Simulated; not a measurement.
# Cr2N2, r2SCAN +U with spin-orbit coupling: a self-consistent calculation at fixed positions

Program: an electronic-structure code (development build), plane waves with its own PAW datasets. The cell is a known structure type with other elements put in, at an estimated volume. It was generated, and needn't be a real material.

## Input

Lengths are in Å, energies in eV and positions fractional. Keys for the starting density, mixing and convergence are left out.

```yaml
crystal:
  lattice:
    - [1.826811, 1.826811, 3.653622]
    - [3.653622, 1.826811, 1.826811]
    - [1.826811, 3.653622, 1.826811]
  atoms:
    - { symbol: Cr, position: [0.25, 0.25, 0.25], spin: 3, spin_axis: [0.40825, 0.8165, 0.40825] }
    - { symbol: Cr, position: [0.75, 0.75, 0.75], spin: -3, spin_axis: [0.40825, 0.8165, 0.40825] }
    - { symbol: "N", position: [0.0, 0.0, 0.0] }
    - { symbol: "N", position: [0.5, 0.5, 0.5] }
kpoints:
  mp_grid: { grid: [8, 8, 8], shift: [0.0, 0.0, 0.0] }
magnetization:
  noncollinear: true
  spin_orbit: true
scf:
  occupations: { method: fermi_dirac }
hamiltonian:
  pseudopotentials: { kind: paw_fr }
  xc: r2scan
  hubbard:
    projectors: all-electron-ortho-atomic
    sites: [{ species: Cr, l: d, u: 6.78, j: 0.99 }]
basis:
  ecutwfc: 500
```

## Result

- Free energy: -7522.4697 eV per cell, -1880.6174 eV per atom (its zero depends on the PAW datasets)
- Energy extrapolated to zero smearing: -7522.4695 eV per cell
- Valence electrons: 38
- k-points at the start of the run: 150
- Spin: spinor wavefunctions
- Total spin moment of the cell: about (0.0, 0.0, 0.0) μB

Electrons near each atom are the smooth valence density's integral over a sphere (radii in Å: Cr 1.40, N 1.02). The spheres may overlap, only waves up to 11 Å⁻¹ are summed, and the values aren't ionic charges. The spin moments are the program's own, under a smooth weight round each atom that overlaps its neighbours', so an atom can show some of a neighbour's spin and they needn't add up to the total.

| Atom | Electrons | Spin moment (x, y, z), μB |
|---|---|---|
| Cr 1 | 16.68 | 0.96, 1.92, 0.96 |
| Cr 2 | 16.68 | -0.96, -1.92, -0.96 |
| N 3 | 5.87 | 0.00, 0.00, 0.00 |
| N 4 | 5.87 | 0.00, 0.00, 0.00 |

Eigenvalues of the Hubbard occupation matrices (spin and orbital together):

- Cr 1 3d: 0.13 0.13 0.13 0.34 0.34 0.36 0.36 0.98 0.98 0.98
- Cr 2 3d: 0.13 0.13 0.13 0.34 0.34 0.36 0.36 0.98 0.98 0.98

Long-wave Fourier components of the smooth valence density, as its integral over the cell times exp(-iG·r), in electrons:

| h k l | d, Å | Re | Im |
|---|---|---|---|
| 2 2 2 | 2.109 | -9.29 | 0.00 |
| 0 1 1 | 2.109 | -9.23 | 0.00 |
| 1 0 1 | 2.109 | -9.23 | 0.00 |
| 1 1 0 | 2.109 | -9.23 | 0.00 |
| 1 1 2 | 1.827 | 15.8 | 0.00 |
| 2 1 1 | 1.827 | 15.8 | 0.00 |
| 1 2 1 | 1.827 | 15.8 | 0.00 |
| 2 3 3 | 1.292 | 8.13 | 0.00 |
| 3 2 3 | 1.292 | 8.13 | 0.00 |
| 0 1 -1 | 1.292 | 8.08 | 0.00 |
| 3 3 2 | 1.292 | 8.13 | 0.00 |
| 1 0 -1 | 1.292 | 8.08 | 0.00 |
| 1 -1 0 | 1.292 | 8.08 | 0.00 |
| 2 1 3 | 1.102 | -3.84 | 0.00 |

This state isn't known to be the ground state.
